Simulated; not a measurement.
# Sr2S2Cu2F2, r2SCAN +U: a self-consistent calculation at fixed positions

Program: an electronic-structure code (development build), plane waves with its own PAW datasets. The cell matches entry 1528746 of the Crystallography Open Database, at 1.049 times its volume per atom.

## Input

Lengths are in Å, energies in eV and positions fractional. Keys for the starting density, mixing and convergence are left out.

```yaml
crystal:
  lattice:
    - [4.01963038, 0.0, 0.0]
    - [0.0, 4.01963038, 0.0]
    - [0.0, 0.0, 8.79827589]
  atoms:
    - { symbol: Sr, position: [0.25, 0.25, 0.1677] }
    - { symbol: Sr, position: [0.75, 0.75, 0.8323] }
    - { symbol: S, position: [0.25, 0.25, 0.6648] }
    - { symbol: S, position: [0.75, 0.75, 0.3352] }
    - { symbol: Cu, position: [0.25, 0.75, 0.0] }
    - { symbol: Cu, position: [0.75, 0.25, 0.0] }
    - { symbol: F, position: [0.25, 0.75, 0.5] }
    - { symbol: F, position: [0.75, 0.25, 0.5] }
kpoints:
  mp_grid: { grid: [5, 5, 2], shift: [0.5, 0.5, 0.5] }
magnetization:
  spin_polarized: true
scf:
  occupations: { method: fermi_dirac }
hamiltonian:
  pseudopotentials: { kind: paw }
  xc: r2scan
  hubbard:
    projectors: all-electron-ortho-atomic
    sites: [{ species: Cu, l: d, u_eff: 4.45 }]
basis:
  ecutwfc: 500
```

## Result

- Free energy: -23795.3862 eV per cell, -2974.4233 eV per atom (its zero depends on the PAW datasets)
- Energy extrapolated to zero smearing: -23795.3352 eV per cell
- Valence electrons: 84
- k-points at the start of the run: 6
- Spin: collinear
- Total spin moment of the cell: about 3.6 μB

Electrons near each atom are the smooth valence density's integral over a sphere (radii in Å: Sr 1.40, S 1.32, Cu 1.40, F 0.96). The spheres may overlap, only waves up to 11 Å⁻¹ are summed, and the values aren't ionic charges. The spin moments are the program's own, from other spheres that don't overlap.

| Atom | Electrons | Spin moment, μB |
|---|---|---|
| Sr 1 | 8.34 | 0.02 |
| Sr 2 | 8.34 | 0.02 |
| S 3 | 4.91 | 0.92 |
| S 4 | 4.91 | 0.92 |
| Cu 5 | 18.73 | 0.05 |
| Cu 6 | 18.73 | 0.05 |
| F 7 | 6.56 | 0.46 |
| F 8 | 6.56 | 0.46 |

Long-wave Fourier components of the smooth valence density, as its integral over the cell times exp(-iG·r), in electrons:

| h k l | d, Å | Re | Im |
|---|---|---|---|
| 0 0 1 | 8.798 | 26.2 | 0.00 |
| 0 0 2 | 4.399 | 35.3 | 0.00 |
| 0 1 1 | 3.656 | -3.96 | 0.00 |
| 0 1 -1 | 3.656 | 3.96 | 0.00 |
| 1 0 1 | 3.656 | -3.96 | 0.00 |
| 1 0 -1 | 3.656 | 3.96 | 0.00 |
| 0 1 2 | 2.967 | -12.1 | 0.00 |
| 0 1 -2 | 2.967 | 12.1 | 0.00 |
| 1 0 2 | 2.967 | -12.1 | 0.00 |
| 1 0 -2 | 2.967 | 12.1 | 0.00 |
| 0 0 3 | 2.933 | 14.1 | 0.00 |
| 1 1 0 | 2.842 | 25.9 | 0.00 |
| 1 -1 0 | 2.842 | -25.9 | 0.00 |
| 1 1 1 | 2.705 | 15.5 | 0.00 |

This state isn't known to be the ground state.
